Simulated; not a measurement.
# Na4Sc4Se8, a composed functional: a self-consistent calculation at fixed positions

Program: an electronic-structure code (development build), plane waves with its own PAW datasets. The cell is a slab in vacuum. It was generated, and needn't be a real material.

## Input

Lengths are in Å, energies in eV and positions fractional. Keys for the starting density, mixing and convergence are left out.

```yaml
crystal:
  lattice:
    - [3.999712, 0.0, 0.0]
    - [2.013541, 3.452204, 0.0]
    - [0.0, 0.0, 44.11681401]
  atoms:
    - { symbol: Na, position: [0.953977, 0.96001, 0.19267031] }
    - { symbol: Na, position: [0.609084, 0.658113, 0.35971924] }
    - { symbol: Na, position: [0.222825, 0.445044, 0.51740791] }
    - { symbol: Na, position: [0.918068, 0.156509, 0.68792605] }
    - { symbol: Sc, position: [0.246634, 0.378946, 0.27293114] }
    - { symbol: Sc, position: [0.933141, 0.103748, 0.43555875] }
    - { symbol: Sc, position: [0.617012, 0.796853, 0.60322917] }
    - { symbol: Sc, position: [0.261212, 0.523863, 0.77044603] }
    - { symbol: Se, position: [0.930555, 0.01251, 0.3063759] }
    - { symbol: Se, position: [0.570737, 0.669897, 0.47185902] }
    - { symbol: Se, position: [0.256804, 0.532432, 0.63944289] }
    - { symbol: Se, position: [0.849056, 0.249346, 0.8073297] }
    - { symbol: Se, position: [0.516807, 0.729936, 0.24226487] }
    - { symbol: Se, position: [0.247807, 0.40163, 0.40485179] }
    - { symbol: Se, position: [0.941318, 0.13061, 0.56758846] }
    - { symbol: Se, position: [0.528987, 0.873796, 0.73156896] }
kpoints:
  mp_grid: { grid: [5, 5, 1], shift: [0.5, 0.5, 0.0] }
magnetization:
  spin_polarized: false
scf:
  occupations: { method: fermi_dirac }
  lower_state_search: "off"
hamiltonian:
  pseudopotentials: { kind: paw }
  xc: { exchange: { rpbe: 0.46, rpw86: 0.54 }, correlation: lda }
efield:
  axis: 3
  dipole_correction: true
basis:
  ecutwfc: 420
```

## Result

- Free energy: -58949.5279 eV per cell, -3684.3455 eV per atom (its zero depends on the PAW datasets)
- Energy extrapolated to zero smearing: -58949.4712 eV per cell
- Valence electrons: 208
- k-points at the start of the run: 13
- Spin: not polarised

Electrons near each atom are the smooth valence density's integral over a sphere (radii in Å: Na 1.40, Sc 1.40, Se 1.40). The spheres may overlap, only waves up to 11 Å⁻¹ are summed, and the values aren't ionic charges.

| Atom | Electrons |
|---|---|
| Na 1 | 8.18 |
| Na 2 | 8.18 |
| Na 3 | 8.20 |
| Na 4 | 8.23 |
| Sc 5 | 9.56 |
| Sc 6 | 9.57 |
| Sc 7 | 9.39 |
| Sc 8 | 9.37 |
| Se 9 | 15.14 |
| Se 10 | 15.16 |
| Se 11 | 15.11 |
| Se 12 | 14.92 |
| Se 13 | 15.21 |
| Se 14 | 15.23 |
| Se 15 | 15.11 |
| Se 16 | 15.07 |

Long-wave Fourier components of the smooth valence density, as its integral over the cell times exp(-iG·r), in electrons:

| h k l | d, Å | Re | Im |
|---|---|---|---|
| 0 0 1 | 44.117 | -88.5 | 3.22 |
| 0 0 2 | 22.058 | -43.4 | 6.28 |
| 0 0 3 | 14.706 | 2.36 | -0.35 |
| 0 0 4 | 11.029 | 26.8 | -5.51 |
| 0 0 5 | 8.823 | 23.0 | -16.4 |
| 0 0 6 | 7.353 | -26.7 | 24.4 |
| 0 0 7 | 6.302 | 4.53 | -2.31 |
| 0 0 8 | 5.515 | -6.82 | -4.17 |
| 0 0 9 | 4.902 | -6.04 | -2.46 |
| 0 0 10 | 4.412 | 9.69 | -2.87 |
| 0 0 11 | 4.011 | 11.8 | -5.95 |
| 0 0 12 | 3.676 | -1.03 | 27.8 |
| 1 1 0 | 3.467 | 24.2 | -11.4 |
| 1 1 1 | 3.456 | -1.05 | 2.42 |

This state isn't known to be the ground state.
